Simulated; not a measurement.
# Tm2Co4, HSE06: a self-consistent calculation at fixed positions

Program: an electronic-structure code (development build), plane waves with its own PAW datasets. The cell is a known structure type with other elements put in, at an estimated volume. It was generated, and needn't be a real material.

## Input

Lengths are in Å, energies in eV and positions fractional. Keys for the starting density, mixing and convergence are left out.

```yaml
crystal:
  lattice:
    - [0.0, 3.669944, 3.669944]
    - [3.669944, 0.0, 3.669944]
    - [3.669944, 3.669944, 0.0]
  atoms:
    - { symbol: Tm, position: [0.0, 0.0, 0.0] }
    - { symbol: Tm, position: [0.25, 0.25, 0.25] }
    - { symbol: Co, position: [0.625, 0.625, 0.625] }
    - { symbol: Co, position: [0.125, 0.625, 0.625] }
    - { symbol: Co, position: [0.625, 0.625, 0.125] }
    - { symbol: Co, position: [0.625, 0.125, 0.625] }
kpoints:
  mp_grid: { grid: [3, 3, 3], shift: [0, 0, 0] }
magnetization:
  spin_polarized: false
scf:
  occupations: { method: fermi_dirac }
hamiltonian:
  pseudopotentials: { kind: paw }
  xc: hse06
basis:
  ecutwfc: 420
```

## Result

The hybrid ran on the mesh above. Its free energy and density were then corrected to a 4×4×4 mesh, by adding the change that a PBE run showed between the two meshes.

- Free energy: -46310.1951 eV per cell, -7718.3659 eV per atom (its zero depends on the PAW datasets)
- Valence electrons: 114
- Spin: not polarised

Electrons near each atom are the smooth valence density's integral over a sphere (radii in Å: Tm 1.40, Co 1.39). The spheres may overlap, only waves up to 11 Å⁻¹ are summed, and the values aren't ionic charges.

| Atom | Electrons |
|---|---|
| Tm 1 | 20.84 |
| Tm 2 | 20.84 |
| Co 3 | 16.66 |
| Co 4 | 16.66 |
| Co 5 | 16.66 |
| Co 6 | 16.66 |

Long-wave Fourier components of the smooth valence density, as its integral over the cell times exp(-iG·r), in electrons:

| h k l | d, Å | Re | Im |
|---|---|---|---|
| 1 1 1 | 4.238 | -2.13 | -2.13 |
| 0 0 1 | 4.238 | -2.13 | 2.13 |
| 0 1 0 | 4.238 | -2.13 | 2.13 |
| 1 0 0 | 4.238 | -2.13 | 2.13 |
| 1 1 2 | 2.595 | 28.4 | 0.00 |
| 1 2 1 | 2.595 | 28.5 | 0.00 |
| 1 -1 0 | 2.595 | 28.4 | 0.00 |
| 2 1 1 | 2.595 | 28.5 | 0.00 |
| 0 1 -1 | 2.595 | 28.5 | 0.00 |
| 1 0 -1 | 2.595 | 28.5 | 0.00 |
| 0 2 1 | 2.213 | 27.4 | 27.4 |
| 1 2 2 | 2.213 | 27.4 | -27.4 |
| 2 0 1 | 2.213 | 27.4 | 27.4 |
| 2 1 2 | 2.213 | 27.4 | -27.4 |

This state isn't known to be the ground state.
